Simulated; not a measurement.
# Co2C4S8, a composed functional: a self-consistent calculation at fixed positions

Program: an electronic-structure code (development build), plane waves with its own PAW datasets. The cell is a known structure type with other elements put in, at an estimated volume. It was generated, and needn't be a real material.

## Input

Lengths are in Å, energies in eV and positions fractional. Keys for the starting density, mixing and convergence are left out.

```yaml
crystal:
  lattice:
    - [0.0, 4.857972, 4.857972]
    - [4.857972, 0.0, 4.857972]
    - [4.857972, 4.857972, 0.0]
  atoms:
    - { symbol: Co, position: [0.0, 0.0, 0.0] }
    - { symbol: Co, position: [0.25, 0.25, 0.25] }
    - { symbol: C, position: [0.625, 0.625, 0.625] }
    - { symbol: C, position: [0.125, 0.625, 0.625] }
    - { symbol: C, position: [0.625, 0.625, 0.125] }
    - { symbol: C, position: [0.625, 0.125, 0.625] }
    - { symbol: S, position: [0.3821, 0.3821, 0.3821] }
    - { symbol: S, position: [0.3963, 0.8679, 0.8679] }
    - { symbol: S, position: [0.3821, 0.3821, 0.8537] }
    - { symbol: S, position: [0.8679, 0.3963, 0.8679] }
    - { symbol: S, position: [0.8537, 0.3821, 0.3821] }
    - { symbol: S, position: [0.8679, 0.8679, 0.8679] }
    - { symbol: S, position: [0.3821, 0.8537, 0.3821] }
    - { symbol: S, position: [0.8679, 0.8679, 0.3963] }
kpoints:
  mp_grid: { grid: [3, 3, 3], shift: [0.0, 0.0, 0.0] }
magnetization:
  spin_polarized: false
scf:
  occupations: { method: methfessel_paxton, width: 0.0253 }
  lower_state_search: "off"
hamiltonian:
  pseudopotentials: { kind: paw }
  xc: { exchange: { pbe: 0.76, rpw86: 0.24 }, correlation: pbe }
basis:
  ecutwfc: 420
```

## Result

- Free energy: -18496.9952 eV per cell, -1321.2139 eV per atom (its zero depends on the PAW datasets)
- Energy extrapolated to zero smearing: -18496.9945 eV per cell
- Valence electrons: 98
- k-points at the start of the run: 4
- Spin: not polarised

Electrons near each atom are the smooth valence density's integral over a sphere (radii in Å: Co 1.39, C 1.06, S 1.32). The spheres may overlap, only waves up to 11 Å⁻¹ are summed, and the values aren't ionic charges.

| Atom | Electrons |
|---|---|
| Co 1 | 16.85 |
| Co 2 | 16.85 |
| C 3 | 3.16 |
| C 4 | 3.16 |
| C 5 | 3.16 |
| C 6 | 3.16 |
| S 7 | 5.13 |
| S 8 | 5.13 |
| S 9 | 5.13 |
| S 10 | 5.13 |
| S 11 | 5.13 |
| S 12 | 5.13 |
| S 13 | 5.13 |
| S 14 | 5.13 |

Long-wave Fourier components of the smooth valence density, as its integral over the cell times exp(-iG·r), in electrons:

| h k l | d, Å | Re | Im |
|---|---|---|---|
| 0 1 0 | 5.609 | 8.94 | -8.94 |
| 1 0 0 | 5.609 | 8.94 | -8.94 |
| 1 1 1 | 5.609 | 8.94 | 8.94 |
| 0 0 1 | 5.609 | 8.94 | -8.94 |
| 1 2 1 | 3.435 | 26.8 | 0.00 |
| 1 -1 0 | 3.435 | 26.8 | 0.00 |
| 2 1 1 | 3.435 | 26.8 | 0.00 |
| 0 1 -1 | 3.435 | 26.8 | 0.00 |
| 1 0 -1 | 3.435 | 26.8 | 0.00 |
| 1 1 2 | 3.435 | 26.8 | 0.00 |
| 0 1 2 | 2.929 | 15.1 | 15.1 |
| 0 2 1 | 2.929 | 15.1 | 15.1 |
| 1 0 2 | 2.929 | 15.1 | 15.1 |
| 1 2 0 | 2.929 | 15.1 | 15.1 |

This state isn't known to be the ground state.
